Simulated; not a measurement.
# EuF3Rb, r2SCAN +U: a self-consistent calculation at fixed positions

Program: an electronic-structure code (development build), plane waves with its own PAW datasets. The cell is a known structure type with other elements put in, at an estimated volume. It was generated, and needn't be a real material.

## Input

Lengths are in Å, energies in eV and positions fractional. Keys for the starting density, mixing and convergence are left out.

```yaml
crystal:
  lattice:
    - [5.06432762, 0.0, 0.0]
    - [0.0, 5.06432762, 0.0]
    - [0.0, 0.0, 5.06432762]
  atoms:
    - { symbol: Eu, position: [0.0, 0.0, 0.0], spin: -3.0 }
    - { symbol: F, position: [0.5, 0.0, 0.0] }
    - { symbol: F, position: [0.0, 0.5, 0.0] }
    - { symbol: F, position: [0.0, 0.0, 0.5] }
    - { symbol: Rb, position: [0.5, 0.5, 0.5] }
kpoints:
  mp_grid: { grid: [4, 4, 4], shift: [0.5, 0.5, 0.5] }
magnetization:
  spin_polarized: true
scf:
  occupations: { method: fermi_dirac }
  lower_state_search: "off"
hamiltonian:
  pseudopotentials: { kind: paw }
  xc: r2scan
  hubbard:
    projectors: all-electron-ortho-atomic
    sites: [{ species: Eu, l: f, u_eff: 2.19 }]
basis:
  ecutwfc: 500
```

## Result

- Free energy: -14495.8612 eV per cell, -2899.1722 eV per atom (its zero depends on the PAW datasets)
- Valence electrons: 47
- Spin: collinear
- Total spin moment of the cell: about -7.0 μB

Electrons near each atom are the smooth valence density's integral over a sphere (radii in Å: Eu 1.40, F 0.96, Rb 1.40). The spheres may overlap, only waves up to 11 Å⁻¹ are summed, and the values aren't ionic charges. The spin moments are the program's own, from other spheres that don't overlap.

| Atom | Electrons | Spin moment, μB |
|---|---|---|
| Eu 1 | 14.79 | -6.81 |
| F 2 | 6.70 | 0.01 |
| F 3 | 6.70 | 0.01 |
| F 4 | 6.70 | 0.01 |
| Rb 5 | 7.41 | 0.00 |

Eigenvalues of the Hubbard occupation matrices (spin up; spin down):

- Eu 1 4f: 0.00 0.00 0.00 0.00 0.00 0.00 0.00; 1.00 1.00 1.00 1.00 1.00 1.00 1.00

Long-wave Fourier components of the smooth valence density, as its integral over the cell times exp(-iG·r), in electrons:

| h k l | d, Å | Re | Im |
|---|---|---|---|
| 0 0 1 | 5.064 | 13.6 | 0.00 |
| 0 1 0 | 5.064 | 13.6 | 0.00 |
| 1 0 0 | 5.064 | 13.6 | 0.00 |
| 0 1 1 | 3.581 | 10.2 | 0.00 |
| 0 1 -1 | 3.581 | 10.2 | 0.00 |
| 1 0 1 | 3.581 | 10.2 | 0.00 |
| 1 0 -1 | 3.581 | 10.2 | 0.00 |
| 1 1 0 | 3.581 | 10.2 | 0.00 |
| 1 -1 0 | 3.581 | 10.2 | 0.00 |
| 1 1 1 | 2.924 | -10.9 | 0.00 |
| 1 1 -1 | 2.924 | -10.9 | 0.00 |
| 1 -1 1 | 2.924 | -10.9 | 0.00 |
| 1 -1 -1 | 2.924 | -10.9 | 0.00 |
| 0 0 2 | 2.532 | 26.7 | 0.00 |

This state isn't known to be the ground state.
